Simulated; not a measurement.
# PdCl4Bi2, PBEsol: a self-consistent calculation at fixed positions

Program: an electronic-structure code (development build), plane waves with its own PAW datasets. The cell is a known structure type with other elements put in, at an estimated volume. It was generated, and needn't be a real material.

## Input

Lengths are in Å, energies in eV and positions fractional. Keys for the starting density, mixing and convergence are left out.

```yaml
crystal:
  lattice:
    - [7.266779, 0.0, 0.0]
    - [0.0, 7.266779, 0.0]
    - [0.0, 0.0, 4.344039]
  atoms:
    - { symbol: Pd, position: [0.0, 0.0, 0.0] }
    - { symbol: Cl, position: [0.2278, 0.2278, 0.0] }
    - { symbol: Cl, position: [0.7722, 0.2278, 0.0] }
    - { symbol: Cl, position: [0.7722, 0.7722, 0.0] }
    - { symbol: Cl, position: [0.2278, 0.7722, 0.0] }
    - { symbol: Bi, position: [0.0, 0.5, 0.5] }
    - { symbol: Bi, position: [0.5, 0.0, 0.5] }
kpoints:
  mp_grid: { grid: [3, 3, 4], shift: [0.5, 0.5, 0.5] }
magnetization:
  spin_polarized: false
scf:
  occupations: { method: fermi_dirac }
  lower_state_search: "off"
hamiltonian:
  pseudopotentials: { kind: paw }
  xc: pbesol
basis:
  ecutwfc: 420
```

## Result

- Free energy: -35634.2084 eV per cell, -5090.6012 eV per atom (its zero depends on the PAW datasets)
- Energy extrapolated to zero smearing: -35634.0872 eV per cell
- Valence electrons: 76
- k-points at the start of the run: 6
- Spin: not polarised

Electrons near each atom are the smooth valence density's integral over a sphere (radii in Å: Pd 1.40, Cl 1.28, Bi 1.40). The spheres may overlap, only waves up to 11 Å⁻¹ are summed, and the values aren't ionic charges.

| Atom | Electrons |
|---|---|
| Pd 1 | 17.35 |
| Cl 2 | 6.13 |
| Cl 3 | 6.13 |
| Cl 4 | 6.13 |
| Cl 5 | 6.13 |
| Bi 6 | 12.50 |
| Bi 7 | 12.50 |

Long-wave Fourier components of the smooth valence density, as its integral over the cell times exp(-iG·r), in electrons:

| h k l | d, Å | Re | Im |
|---|---|---|---|
| 0 1 0 | 7.267 | 20.0 | 0.00 |
| 1 0 0 | 7.267 | 20.0 | 0.00 |
| 1 1 0 | 5.138 | -7.35 | 0.00 |
| 1 -1 0 | 5.138 | -7.35 | 0.00 |
| 0 0 1 | 4.344 | 13.3 | 0.00 |
| 0 1 1 | 3.729 | 15.8 | 0.00 |
| 0 1 -1 | 3.729 | 15.8 | 0.00 |
| 1 0 1 | 3.729 | 15.8 | 0.00 |
| 1 0 -1 | 3.729 | 15.8 | 0.00 |
| 0 2 0 | 3.633 | 15.1 | 0.00 |
| 2 0 0 | 3.633 | 15.1 | 0.00 |
| 1 1 1 | 3.317 | 29.9 | 0.00 |
| 1 1 -1 | 3.317 | 29.9 | 0.00 |
| 1 -1 1 | 3.317 | 29.9 | 0.00 |

This state isn't known to be the ground state.
